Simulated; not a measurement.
# S2CrCu, PBE: a self-consistent calculation at fixed positions

Program: an electronic-structure code (development build), plane waves with its own PAW datasets. The cell is strained, with displaced atoms. It was generated, and needn't be a real material.

## Input

Lengths are in Å, energies in eV and positions fractional. Keys for the starting density, mixing and convergence are left out.

```yaml
crystal:
  lattice:
    - [1.596843, 2.961891, -0.150043]
    - [-1.8103, 3.08513, -0.118678]
    - [-1.795645, 0.789995, 6.051844]
  atoms:
    - { symbol: S, position: [0.262487, 0.474551, 0.775889] }
    - { symbol: Cr, position: [0.846753, 0.270647, 0.578485] }
    - { symbol: S, position: [0.132059, 0.734638, 0.402035] }
    - { symbol: Cu, position: [0.011404, 0.990536, 0.004226] }
kpoints:
  mp_grid: { grid: [6, 6, 3], shift: [0.5, 0.5, 0.0] }
magnetization:
  spin_polarized: false
scf:
  occupations: { method: fermi_dirac }
  lower_state_search: "off"
hamiltonian:
  pseudopotentials: { kind: paw }
  xc: pbe
basis:
  ecutwfc: 420
```

## Result

- Free energy: -11807.0441 eV per cell, -2951.7610 eV per atom (its zero depends on the PAW datasets)
- Energy extrapolated to zero smearing: -11807.0014 eV per cell
- Valence electrons: 45
- k-points at the start of the run: 54
- Spin: not polarised

Electrons near each atom are the smooth valence density's integral over a sphere (radii in Å: S 1.32, Cr 1.40, Cu 1.40). The spheres may overlap, only waves up to 11 Å⁻¹ are summed, and the values aren't ionic charges.

| Atom | Electrons |
|---|---|
| S 1 | 5.74 |
| Cr 2 | 14.17 |
| S 3 | 5.73 |
| Cu 4 | 18.52 |

Long-wave Fourier components of the smooth valence density, as the integral over the cell of the density times exp(-iG·r), in electrons:

| h k l | d, Å | Re | Im |
|---|---|---|---|
| 0 0 1 | 6.061 | 3.41 | 7.39 |
| 0 0 2 | 3.031 | 18.2 | -5.30 |
| 1 1 0 | 3.012 | 23.1 | -1.96 |
| 0 1 1 | 3.002 | 21.8 | 3.56 |
| 0 1 0 | 2.920 | 10.4 | -6.27 |
| 1 0 0 | 2.809 | 20.6 | 2.45 |
| 1 0 -1 | 2.790 | 10.5 | -7.50 |
| 1 1 1 | 2.781 | 8.52 | 5.85 |
| 1 1 -1 | 2.621 | 5.30 | 2.30 |
| 0 1 2 | 2.507 | 5.92 | -3.35 |
| 0 1 -1 | 2.370 | 8.78 | 8.49 |
| 1 0 1 | 2.361 | 5.80 | -4.81 |
| 1 0 -2 | 2.327 | 8.77 | 7.04 |
| 1 1 2 | 2.221 | 10.3 | -8.11 |

This state isn't known to be the ground state. Spin polarisation was switched off, and a magnetic state may lie much lower.
